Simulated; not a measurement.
# SmB6, PBE: a self-consistent calculation at fixed positions

Program: an electronic-structure code (development build), plane waves with its own PAW datasets. The cell matches entry 2104763 of the Crystallography Open Database, at 0.981 times its volume per atom.

## Input

Lengths are in Å, energies in eV and positions fractional. Keys for the starting density, mixing and convergence are left out.

```yaml
crystal:
  lattice:
    - [4.10602414, 0.0, 0.0]
    - [0.0, 4.10602414, 0.0]
    - [0.0, 0.0, 4.10602414]
  atoms:
    - { symbol: Sm, position: [0.5, 0.5, 0.5] }
    - { symbol: B, position: [0.0, 0.0, 0.2967] }
    - { symbol: B, position: [0.0, 0.0, 0.7033] }
    - { symbol: B, position: [0.2967, 0.0, 0.0] }
    - { symbol: B, position: [0.7033, 0.0, 0.0] }
    - { symbol: B, position: [0.0, 0.2967, 0.0] }
    - { symbol: B, position: [0.0, 0.7033, 0.0] }
kpoints:
  mp_grid: { grid: [5, 5, 5], shift: [0.0, 0.0, 0.0] }
magnetization:
  spin_polarized: true
scf:
  occupations: { method: fermi_dirac }
hamiltonian:
  pseudopotentials: { kind: paw }
  xc: pbe
basis:
  ecutwfc: 420
```

## Result

- Free energy: -9183.5049 eV per cell, -1311.9293 eV per atom (its zero depends on the PAW datasets)
- Energy extrapolated to zero smearing: -9183.3981 eV per cell
- Valence electrons: 34
- k-points at the start of the run: 10
- Spin: collinear
- Total spin moment of the cell: about 5.7 μB

Electrons near each atom are the smooth valence density's integral over a sphere (radii in Å: Sm 1.40, B 1.15). The spheres may overlap, only waves up to 11 Å⁻¹ are summed, and the values aren't ionic charges. The spin moments are the program's own, from other spheres that don't overlap.

| Atom | Electrons | Spin moment, μB |
|---|---|---|
| Sm 1 | 13.71 | 5.57 |
| B 2 | 3.69 | 0.00 |
| B 3 | 3.69 | 0.00 |
| B 4 | 3.69 | 0.00 |
| B 5 | 3.69 | 0.00 |
| B 6 | 3.69 | 0.00 |
| B 7 | 3.69 | 0.00 |

Long-wave Fourier components of the smooth valence density, as its integral over the cell times exp(-iG·r), in electrons:

| h k l | d, Å | Re | Im |
|---|---|---|---|
| 0 0 1 | 4.106 | -4.17 | 0.00 |
| 0 1 0 | 4.106 | -4.17 | 0.00 |
| 1 0 0 | 4.106 | -4.17 | 0.00 |
| 0 1 1 | 2.903 | 9.60 | 0.00 |
| 0 1 -1 | 2.903 | 9.60 | 0.00 |
| 1 0 1 | 2.903 | 9.60 | 0.00 |
| 1 0 -1 | 2.903 | 9.60 | 0.00 |
| 1 1 0 | 2.903 | 9.60 | 0.00 |
| 1 -1 0 | 2.903 | 9.60 | 0.00 |
| 1 1 1 | 2.371 | -8.40 | 0.00 |
| 1 1 -1 | 2.371 | -8.40 | 0.00 |
| 1 -1 1 | 2.371 | -8.40 | 0.00 |
| 1 -1 -1 | 2.371 | -8.40 | 0.00 |
| 0 0 2 | 2.053 | 6.84 | 0.00 |

This state isn't known to be the ground state. An open f shell has many self-consistent states, and a run often ends in a higher one.
